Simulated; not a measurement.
# Ba, PBE: a self-consistent calculation at fixed positions

Program: an electronic-structure code (development build), plane waves with its own PAW datasets. The system is an isolated atom, molecule or cluster in a periodic box.

## Input

Lengths are in Å, energies in eV and positions fractional. Keys for the starting density, mixing and convergence are left out.

```yaml
crystal:
  lattice:
    - [7.197604, 0.0, 0.0]
    - [0.0, 6.697953, 0.0]
    - [0.0, 0.0, 9.096711]
  atoms:
    - { symbol: Ba, position: [0.602226, 0.1503, 0.322055] }
kpoints:
  mp_grid: { grid: [1, 1, 1], shift: [0.0, 0.0, 0.0] }
magnetization:
  spin_polarized: false
scf:
  occupations: { method: fermi_dirac }
  lower_state_search: "off"
hamiltonian:
  pseudopotentials: { kind: paw }
  xc: pbe
basis:
  ecutwfc: 420
```

## Result

- Free energy: -5948.6198 eV per cell, -5948.6198 eV per atom (its zero depends on the PAW datasets)
- Energy extrapolated to zero smearing: -5948.6168 eV per cell
- Valence electrons: 10
- k-points at the start of the run: 1
- Spin: not polarised

Electrons near each atom are the smooth valence density's integral over a sphere (radii in Å: Ba 1.40). The spheres may overlap, only waves up to 11 Å⁻¹ are summed, and the values aren't ionic charges.

| Atom | Electrons |
|---|---|
| Ba 1 | 7.18 |

Long-wave Fourier components of the smooth valence density, as its integral over the cell times exp(-iG·r), in electrons:

| h k l | d, Å | Re | Im |
|---|---|---|---|
| 0 0 1 | 9.097 | -3.70 | -7.61 |
| 1 0 0 | 7.198 | -6.04 | 4.52 |
| 0 1 0 | 6.698 | 4.21 | -5.82 |
| 1 0 1 | 5.644 | 5.94 | 3.06 |
| 1 0 -1 | 5.644 | -1.26 | -6.57 |
| 0 1 1 | 5.394 | -6.31 | -1.11 |
| 0 1 -1 | 5.394 | 3.03 | 5.65 |
| 1 1 0 | 4.903 | 0.09 | 5.93 |
| 1 -1 0 | 4.903 | -5.66 | -1.76 |
| 0 0 2 | 4.548 | -3.61 | 4.60 |
| 1 1 1 | 4.316 | 4.80 | -2.43 |
| 1 1 -1 | 4.316 | -4.87 | -2.27 |
| 1 -1 1 | 4.316 | 0.81 | 5.31 |
| 1 -1 -1 | 4.316 | 3.68 | -3.92 |

This state isn't known to be the ground state.
